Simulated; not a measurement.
# N4S4Sr2C4, r2SCAN: a self-consistent calculation at fixed positions

Program: an electronic-structure code (development build), plane waves with its own PAW datasets. The cell matches entry 1532305 of the Crystallography Open Database, at 1.004 times its volume per atom.

## Input

Lengths are in Å, energies in eV and positions fractional. Keys for the starting density, mixing and convergence are left out.

```yaml
crystal:
  lattice:
    - [4.934185, 3.318997, 0.0]
    - [4.934185, -3.318997, 0.0]
    - [0.18477, 0.0, -8.205036]
  atoms:
    - { symbol: "N", position: [0.7204, 0.1626, 0.4471] }
    - { symbol: "N", position: [0.8374, 0.2796, 0.0529] }
    - { symbol: "N", position: [0.2796, 0.8374, 0.5529] }
    - { symbol: "N", position: [0.1626, 0.7204, 0.9471] }
    - { symbol: S, position: [0.2433, 0.3501, 0.3261] }
    - { symbol: S, position: [0.6499, 0.7567, 0.1739] }
    - { symbol: S, position: [0.7567, 0.6499, 0.6739] }
    - { symbol: S, position: [0.3501, 0.2433, 0.8261] }
    - { symbol: Sr, position: [0.098, 0.902, 0.25] }
    - { symbol: Sr, position: [0.902, 0.098, 0.75] }
    - { symbol: C, position: [0.5198, 0.2412, 0.3972] }
    - { symbol: C, position: [0.7588, 0.4802, 0.1028] }
    - { symbol: C, position: [0.4802, 0.7588, 0.6028] }
    - { symbol: C, position: [0.2412, 0.5198, 0.8972] }
kpoints:
  mp_grid: { grid: [3, 3, 3], shift: [0.5, 0.5, 0.5] }
magnetization:
  spin_polarized: false
scf:
  occupations: { method: fermi_dirac }
  lower_state_search: "off"
hamiltonian:
  pseudopotentials: { kind: paw }
  xc: r2scan
basis:
  ecutwfc: 500
```

## Result

- Free energy: -13287.2956 eV per cell, -949.0925 eV per atom (its zero depends on the PAW datasets)
- Energy extrapolated to zero smearing: -13287.2956 eV per cell
- Valence electrons: 80
- k-points at the start of the run: 10
- Spin: not polarised

Electrons near each atom are the smooth valence density's integral over a sphere (radii in Å: N 1.02, S 1.32, Sr 1.40, C 1.06). The spheres may overlap, only waves up to 11 Å⁻¹ are summed, and the values aren't ionic charges.

| Atom | Electrons |
|---|---|
| N 1 | 5.33 |
| N 2 | 5.33 |
| N 3 | 5.33 |
| N 4 | 5.33 |
| S 5 | 5.68 |
| S 6 | 5.68 |
| S 7 | 5.68 |
| S 8 | 5.68 |
| Sr 9 | 7.96 |
| Sr 10 | 7.96 |
| C 11 | 4.79 |
| C 12 | 4.79 |
| C 13 | 4.79 |
| C 14 | 4.79 |

Long-wave Fourier components of the smooth valence density, as its integral over the cell times exp(-iG·r), in electrons:

| h k l | d, Å | Re | Im |
|---|---|---|---|
| 0 1 0 | 5.507 | 3.91 | 0.00 |
| 1 0 0 | 5.507 | 3.91 | 0.00 |
| 1 1 0 | 4.933 | 13.2 | 0.00 |
| 0 1 1 | 4.600 | -8.28 | 0.00 |
| 1 0 1 | 4.600 | 8.28 | 0.00 |
| 0 1 -1 | 4.546 | -8.19 | 0.00 |
| 1 0 -1 | 4.546 | 8.19 | 0.00 |
| 0 0 2 | 4.103 | -4.94 | 0.00 |
| 1 -1 0 | 3.319 | -2.25 | 0.00 |
| 0 1 2 | 3.310 | 6.73 | 0.00 |
| 1 0 2 | 3.310 | 6.73 | 0.00 |
| 0 1 -2 | 3.270 | -17.8 | 0.00 |
| 1 0 -2 | 3.270 | -17.8 | 0.00 |
| 1 1 2 | 3.190 | -15.8 | 0.00 |

This state isn't known to be the ground state.
